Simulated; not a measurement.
# Na4Al2In2, PBE: a self-consistent calculation at fixed positions

Program: an electronic-structure code (development build), plane waves with its own PAW datasets. The cell is a known structure type with other elements put in, at an estimated volume. It was generated, and needn't be a real material.

## Input

Lengths are in Å, energies in eV and positions fractional. Keys for the starting density, mixing and convergence are left out.

```yaml
crystal:
  lattice:
    - [5.003121, 0.0, 0.0]
    - [-2.50156, 4.332834, 0.0]
    - [0.0, 0.0, 10.004061]
  atoms:
    - { symbol: Na, position: [0.3333, 0.6667, 0.5797] }
    - { symbol: Na, position: [0.6666, 0.3333, 0.0797] }
    - { symbol: Na, position: [0.3333, 0.6667, 0.9203] }
    - { symbol: Na, position: [0.6667, 0.3334, 0.4203] }
    - { symbol: Al, position: [0.0, 0.0, 0.25] }
    - { symbol: Al, position: [0.0, 0.0, 0.75] }
    - { symbol: In, position: [0.3333, 0.6667, 0.25] }
    - { symbol: In, position: [0.6666, 0.3333, 0.75] }
kpoints:
  mp_grid: { grid: [4, 4, 2], shift: [0.0, 0.0, 0.5] }
magnetization:
  spin_polarized: false
scf:
  occupations: { method: fermi_dirac, width: 0.026 }
  lower_state_search: "off"
hamiltonian:
  pseudopotentials: { kind: paw }
  xc: pbe
basis:
  ecutwfc: 420
```

## Result

- Free energy: -18216.0304 eV per cell, -2277.0038 eV per atom (its zero depends on the PAW datasets)
- Energy extrapolated to zero smearing: -18216.0265 eV per cell
- Valence electrons: 68
- k-points at the start of the run: 16
- Spin: not polarised

Electrons near each atom are the smooth valence density's integral over a sphere (radii in Å: Na 1.40, Al 1.40, In 1.40). The spheres may overlap, only waves up to 11 Å⁻¹ are summed, and the values aren't ionic charges.

| Atom | Electrons |
|---|---|
| Na 1 | 8.26 |
| Na 2 | 8.26 |
| Na 3 | 8.26 |
| Na 4 | 8.26 |
| Al 5 | 1.80 |
| Al 6 | 1.80 |
| In 7 | 11.49 |
| In 8 | 11.49 |

Long-wave Fourier components of the smooth valence density, as its integral over the cell times exp(-iG·r), in electrons:

| h k l | d, Å | Re | Im |
|---|---|---|---|
| 0 0 2 | 5.002 | -7.51 | 0.00 |
| 0 1 0 | 4.333 | -22.1 | 0.00 |
| 1 0 0 | 4.333 | -22.1 | -0.01 |
| 1 -1 0 | 4.333 | -22.1 | -0.01 |
| 0 1 1 | 3.976 | 4.05 | 0.00 |
| 0 1 -1 | 3.976 | -4.04 | 0.00 |
| 1 0 1 | 3.976 | -4.04 | -0.01 |
| 1 0 -1 | 3.976 | 4.04 | 0.00 |
| 1 -1 1 | 3.976 | 4.04 | 0.00 |
| 1 -1 -1 | 3.976 | -4.04 | 0.00 |
| 0 1 2 | 3.275 | -0.60 | 0.00 |
| 0 1 -2 | 3.275 | -0.59 | 0.00 |
| 1 0 2 | 3.275 | -0.59 | 0.00 |
| 1 0 -2 | 3.275 | -0.59 | 0.00 |

This state isn't known to be the ground state.
